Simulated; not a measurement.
# Hg4Pd2O8, a composed functional: a self-consistent calculation at fixed positions

Program: an electronic-structure code (development build), plane waves with its own PAW datasets. The cell is a known structure type with other elements put in, at an estimated volume. It was generated, and needn't be a real material.

## Input

Lengths are in Å, energies in eV and positions fractional. Keys for the starting density, mixing and convergence are left out.

```yaml
crystal:
  lattice:
    - [0.0, 4.709466, 4.709466]
    - [4.709466, 0.0, 4.709466]
    - [4.709466, 4.709466, 0.0]
  atoms:
    - { symbol: Hg, position: [0.5, 0.5, 0.5] }
    - { symbol: Hg, position: [0.0, 0.5, 0.5] }
    - { symbol: Hg, position: [0.5, 0.5, 0.0] }
    - { symbol: Hg, position: [0.5, 0.0, 0.5] }
    - { symbol: Pd, position: [0.875, 0.875, 0.875] }
    - { symbol: Pd, position: [0.125, 0.125, 0.125] }
    - { symbol: O, position: [0.25, 0.25, 0.25] }
    - { symbol: O, position: [0.25, 0.75, 0.75] }
    - { symbol: O, position: [0.25, 0.25, 0.75] }
    - { symbol: O, position: [0.75, 0.25, 0.75] }
    - { symbol: O, position: [0.75, 0.25, 0.25] }
    - { symbol: O, position: [0.75, 0.75, 0.75] }
    - { symbol: O, position: [0.25, 0.75, 0.25] }
    - { symbol: O, position: [0.75, 0.75, 0.25] }
kpoints:
  mp_grid: { grid: [4, 4, 4], shift: [0.0, 0.0, 0.0] }
magnetization:
  spin_polarized: false
scf:
  occupations: { method: fermi_dirac }
  lower_state_search: "off"
hamiltonian:
  pseudopotentials: { kind: paw }
  xc: { exchange: r2scan, correlation: pbesol }
basis:
  ecutwfc: 500
```

## Result

- Free energy: -73894.6391 eV per cell, -5278.1885 eV per atom (its zero depends on the PAW datasets)
- Energy extrapolated to zero smearing: -73894.4928 eV per cell
- Valence electrons: 164
- k-points at the start of the run: 8
- Spin: not polarised

Electrons near each atom are the smooth valence density's integral over a sphere (radii in Å: Hg 1.40, Pd 1.40, O 0.95). The spheres may overlap, only waves up to 11 Å⁻¹ are summed, and the values aren't ionic charges.

| Atom | Electrons |
|---|---|
| Hg 1 | 18.45 |
| Hg 2 | 18.45 |
| Hg 3 | 18.45 |
| Hg 4 | 18.45 |
| Pd 5 | 17.19 |
| Pd 6 | 17.19 |
| O 7 | 5.54 |
| O 8 | 5.54 |
| O 9 | 5.54 |
| O 10 | 5.54 |
| O 11 | 5.54 |
| O 12 | 5.54 |
| O 13 | 5.54 |
| O 14 | 5.54 |

Long-wave Fourier components of the smooth valence density, as its integral over the cell times exp(-iG·r), in electrons:

| h k l | d, Å | Re | Im |
|---|---|---|---|
| 0 0 1 | 5.438 | -12.2 | 0.00 |
| 0 1 0 | 5.438 | -12.2 | 0.00 |
| 1 0 0 | 5.438 | -12.2 | 0.00 |
| 1 1 1 | 5.438 | 12.2 | 0.00 |
| 1 2 1 | 3.330 | -24.5 | 0.00 |
| 2 1 1 | 3.330 | -24.5 | 0.00 |
| 0 1 -1 | 3.330 | 24.5 | 0.00 |
| 1 0 -1 | 3.330 | 24.5 | 0.00 |
| 1 1 2 | 3.330 | -24.5 | 0.00 |
| 1 -1 0 | 3.330 | 24.5 | 0.00 |
| 0 1 2 | 2.840 | -39.4 | 0.00 |
| 0 2 1 | 2.840 | -39.4 | 0.00 |
| 1 0 2 | 2.840 | -39.4 | 0.00 |
| 1 1 -1 | 2.840 | 39.4 | 0.00 |

This state isn't known to be the ground state.
